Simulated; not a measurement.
# B4Er2C4, PBE: a self-consistent calculation at fixed positions

Program: an electronic-structure code (development build), plane waves with its own PAW datasets. The cell is disordered. It was generated, and needn't be a real material.

## Input

Lengths are in Å, energies in eV and positions fractional. Keys for the starting density, mixing and convergence are left out.

```yaml
crystal:
  lattice:
    - [5.336905, 0.27459, -0.122714]
    - [-0.636871, 4.439409, -0.086558]
    - [-0.273275, 0.288477, 4.381894]
  atoms:
    - { symbol: B, position: [0.207944, 0.692806, 0.471387] }
    - { symbol: B, position: [0.35943, 0.334746, 0.817343] }
    - { symbol: B, position: [0.164323, 0.111904, 0.348716] }
    - { symbol: B, position: [0.276281, 0.901773, 0.859834] }
    - { symbol: Er, position: [0.619765, 0.738403, 0.232447] }
    - { symbol: Er, position: [0.8793, 0.288724, 0.705082] }
    - { symbol: C, position: [0.001306, 0.482598, 0.20529] }
    - { symbol: C, position: [0.45696, 0.070962, 0.569928] }
    - { symbol: C, position: [0.459467, 0.223951, 0.199665] }
    - { symbol: C, position: [0.956736, 0.786171, 0.896621] }
kpoints:
  mp_grid: { grid: [4, 4, 4], shift: [0.5, 0.5, 0.0] }
magnetization:
  spin_polarized: false
scf:
  occupations: { method: fermi_dirac }
  lower_state_search: "off"
hamiltonian:
  pseudopotentials: { kind: paw }
  xc: pbe
basis:
  ecutwfc: 420
```

## Result

- Free energy: -25788.6886 eV per cell, -2578.8689 eV per atom (its zero depends on the PAW datasets)
- Energy extrapolated to zero smearing: -25788.2636 eV per cell
- Valence electrons: 72
- k-points at the start of the run: 32
- Spin: not polarised

Electrons near each atom are the smooth valence density's integral over a sphere (radii in Å: B 1.15, Er 1.40, C 1.06). The spheres may overlap, only waves up to 11 Å⁻¹ are summed, and the values aren't ionic charges.

| Atom | Electrons |
|---|---|
| B 1 | 2.78 |
| B 2 | 2.85 |
| B 3 | 2.88 |
| B 4 | 2.98 |
| Er 5 | 20.33 |
| Er 6 | 20.35 |
| C 7 | 3.68 |
| C 8 | 3.96 |
| C 9 | 3.85 |
| C 10 | 3.66 |

Long-wave Fourier components of the smooth valence density, as its integral over the cell times exp(-iG·r), in electrons:

| h k l | d, Å | Re | Im |
|---|---|---|---|
| 1 0 0 | 5.308 | 0.03 | 16.8 |
| 0 1 0 | 4.462 | -3.25 | -1.20 |
| 0 0 1 | 4.380 | -2.49 | -1.91 |
| 1 -1 0 | 3.571 | -4.55 | 11.4 |
| 1 0 -1 | 3.514 | -2.26 | -21.3 |
| 1 1 0 | 3.279 | -7.08 | -20.8 |
| 1 0 1 | 3.257 | -1.28 | 20.3 |
| 0 1 1 | 3.203 | 24.7 | 7.36 |
| 0 1 -1 | 3.054 | -25.7 | 6.55 |
| 1 -1 -1 | 2.898 | 4.22 | 17.7 |
| 2 0 0 | 2.654 | 6.32 | 2.92 |
| 1 -1 1 | 2.654 | 8.77 | -21.3 |
| 1 1 -1 | 2.641 | -2.49 | -12.6 |
| 1 1 1 | 2.609 | -2.37 | 19.6 |

This state isn't known to be the ground state.
